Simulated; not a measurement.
# C6N8, r2SCAN: a self-consistent calculation at fixed positions

Program: an electronic-structure code (development build), plane waves with its own PAW datasets. The cell is strained, with displaced atoms. It was generated, and needn't be a real material.

## Input

Lengths are in Å, energies in eV and positions fractional. Keys for the starting density, mixing and convergence are left out.

```yaml
crystal:
  lattice:
    - [0.004827, 3.424977, 3.380721]
    - [3.366992, -0.031727, 3.417274]
    - [3.311948, 3.406487, 0.023317]
  atoms:
    - { symbol: C, position: [0.618877, 0.664821, 0.604965] }
    - { symbol: C, position: [0.142666, 0.643636, 0.593294] }
    - { symbol: C, position: [0.635511, 0.622134, 0.121277] }
    - { symbol: C, position: [0.594942, 0.117925, 0.635759] }
    - { symbol: "N", position: [0.36598, 0.383611, 0.376304] }
    - { symbol: "N", position: [0.379141, 0.868069, 0.89094] }
    - { symbol: "N", position: [0.361642, 0.402362, 0.854167] }
    - { symbol: "N", position: [0.851295, 0.408633, 0.872079] }
    - { symbol: "N", position: [0.841822, 0.371698, 0.394516] }
    - { symbol: "N", position: [0.874491, 0.874513, 0.887459] }
    - { symbol: "N", position: [0.359903, 0.884765, 0.400288] }
    - { symbol: "N", position: [0.866649, 0.862549, 0.399645] }
    - { symbol: C, position: [0.005727, 0.998253, 0.977087] }
    - { symbol: C, position: [0.265407, 0.258234, 0.251859] }
kpoints:
  mp_grid: { grid: [5, 5, 5], shift: [0.0, 0.5, 0.5] }
magnetization:
  spin_polarized: false
scf:
  occupations: { method: fermi_dirac, width: 0.0436 }
  lower_state_search: "off"
hamiltonian:
  pseudopotentials: { kind: paw }
  xc: r2scan
basis:
  ecutwfc: 500
```

## Result

- Free energy: -4561.5977 eV per cell, -325.8284 eV per atom (its zero depends on the PAW datasets)
- Energy extrapolated to zero smearing: -4561.5961 eV per cell
- Valence electrons: 64
- k-points at the start of the run: 63
- Spin: not polarised

Electrons near each atom are the smooth valence density's integral over a sphere (radii in Å: C 1.06, N 1.02). The spheres may overlap, only waves up to 11 Å⁻¹ are summed, and the values aren't ionic charges.

| Atom | Electrons |
|---|---|
| C 1 | 4.48 |
| C 2 | 4.39 |
| C 3 | 4.31 |
| C 4 | 4.25 |
| N 5 | 5.55 |
| N 6 | 5.47 |
| N 7 | 5.27 |
| N 8 | 5.28 |
| N 9 | 5.19 |
| N 10 | 5.49 |
| N 11 | 5.45 |
| N 12 | 5.39 |
| C 13 | 4.72 |
| C 14 | 4.73 |

Long-wave Fourier components of the smooth valence density, as its integral over the cell times exp(-iG·r), in electrons:

| h k l | d, Å | Re | Im |
|---|---|---|---|
| 0 1 0 | 3.956 | -1.82 | 3.25 |
| 1 1 1 | 3.907 | -0.72 | -1.48 |
| 1 0 0 | 3.899 | -2.51 | 1.13 |
| 0 0 1 | 3.870 | -2.63 | 2.35 |
| 1 0 1 | 3.431 | 0.55 | 0.69 |
| 1 1 0 | 3.387 | 0.01 | 0.29 |
| 0 1 1 | 3.336 | -0.99 | 0.66 |
| 0 1 -1 | 2.415 | 3.16 | -0.05 |
| 1 -1 0 | 2.410 | 3.21 | -0.88 |
| 2 1 1 | 2.406 | 2.97 | 0.52 |
| 1 2 1 | 2.398 | 3.05 | 1.42 |
| 1 1 2 | 2.374 | 2.78 | -0.38 |
| 1 0 -1 | 2.356 | 3.11 | 0.33 |
| 1 -1 1 | 2.075 | 2.50 | -2.64 |

This state isn't known to be the ground state.
